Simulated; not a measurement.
# Pd5Tl2, PBE: a self-consistent calculation at fixed positions

Program: an electronic-structure code (development build), plane waves with its own PAW datasets. The cell is a known structure type with other elements put in, at an estimated volume. It was generated, and needn't be a real material.

## Input

Lengths are in Å, energies in eV and positions fractional. Keys for the starting density, mixing and convergence are left out.

```yaml
crystal:
  lattice:
    - [2.45521738, 4.25255503, 0.0]
    - [-2.45521738, 4.25255503, 0.0]
    - [0.0, -2.83503635, 7.08001142]
  atoms:
    - { symbol: Pd, position: [0.21, 0.21, 0.63], spin: 1, spin_axis: [-0.57213, -0.41717, -0.70614] }
    - { symbol: Pd, position: [0.79, 0.79, 0.37], spin: 1, spin_axis: [0.66138, -0.6631, -0.35055] }
    - { symbol: Tl, position: [0.0737, 0.0737, 0.2211] }
    - { symbol: Tl, position: [0.9263, 0.9263, 0.7789] }
    - { symbol: Pd, position: [0.5, 0.5, 0.5], spin: 1, spin_axis: [0.37842, -0.8664, 0.3258] }
    - { symbol: Pd, position: [0.358, 0.358, 0.074], spin: 1, spin_axis: [0.12955, 0.93418, 0.33244] }
    - { symbol: Pd, position: [0.642, 0.642, 0.926], spin: 1, spin_axis: [0.95471, -0.01131, 0.29731] }
kpoints:
  mp_grid: { grid: [4, 4, 3], shift: [0.5, 0.5, 0.5] }
magnetization:
  noncollinear: true
  spin_orbit: false
scf:
  occupations: { method: gaussian, width: 0.0412 }
hamiltonian:
  pseudopotentials: { kind: paw }
  xc: pbe
basis:
  ecutwfc: 420
```

## Result

- Free energy: -57752.1545 eV per cell, -8250.3078 eV per atom (its zero depends on the PAW datasets)
- Energy extrapolated to zero smearing: -57752.1528 eV per cell
- Valence electrons: 116
- k-points at the start of the run: 30
- Spin: spinor wavefunctions, with every site's spin moment under 0.01 μB

Electrons near each atom are the smooth valence density's integral over a sphere (radii in Å: Pd 1.40, Tl 1.40). The spheres may overlap, only waves up to 11 Å⁻¹ are summed, and the values aren't ionic charges.

| Atom | Electrons |
|---|---|
| Pd 1 | 17.02 |
| Pd 2 | 17.02 |
| Tl 3 | 11.21 |
| Tl 4 | 11.21 |
| Pd 5 | 17.01 |
| Pd 6 | 17.01 |
| Pd 7 | 17.01 |

Long-wave Fourier components of the smooth valence density, as its integral over the cell times exp(-iG·r), in electrons:

| h k l | d, Å | Re | Im |
|---|---|---|---|
| 0 0 1 | 7.080 | -5.52 | 0.00 |
| 1 0 0 | 4.170 | -8.79 | 0.00 |
| 0 1 0 | 4.170 | -8.79 | 0.00 |
| 1 1 -1 | 4.170 | -8.78 | 0.00 |
| 1 0 -1 | 3.948 | -5.80 | 0.00 |
| 0 1 -1 | 3.948 | -5.80 | 0.00 |
| 1 1 0 | 3.948 | -5.80 | 0.00 |
| 0 0 2 | 3.540 | 12.0 | 0.00 |
| 1 0 1 | 3.319 | -1.09 | 0.00 |
| 0 1 1 | 3.319 | -1.09 | 0.00 |
| 1 1 -2 | 3.319 | -1.10 | 0.00 |
| 0 1 -2 | 3.005 | 6.99 | 0.00 |
| 1 0 -2 | 3.005 | 6.99 | 0.00 |
| 1 1 1 | 3.005 | 6.99 | 0.00 |

This state isn't known to be the ground state.
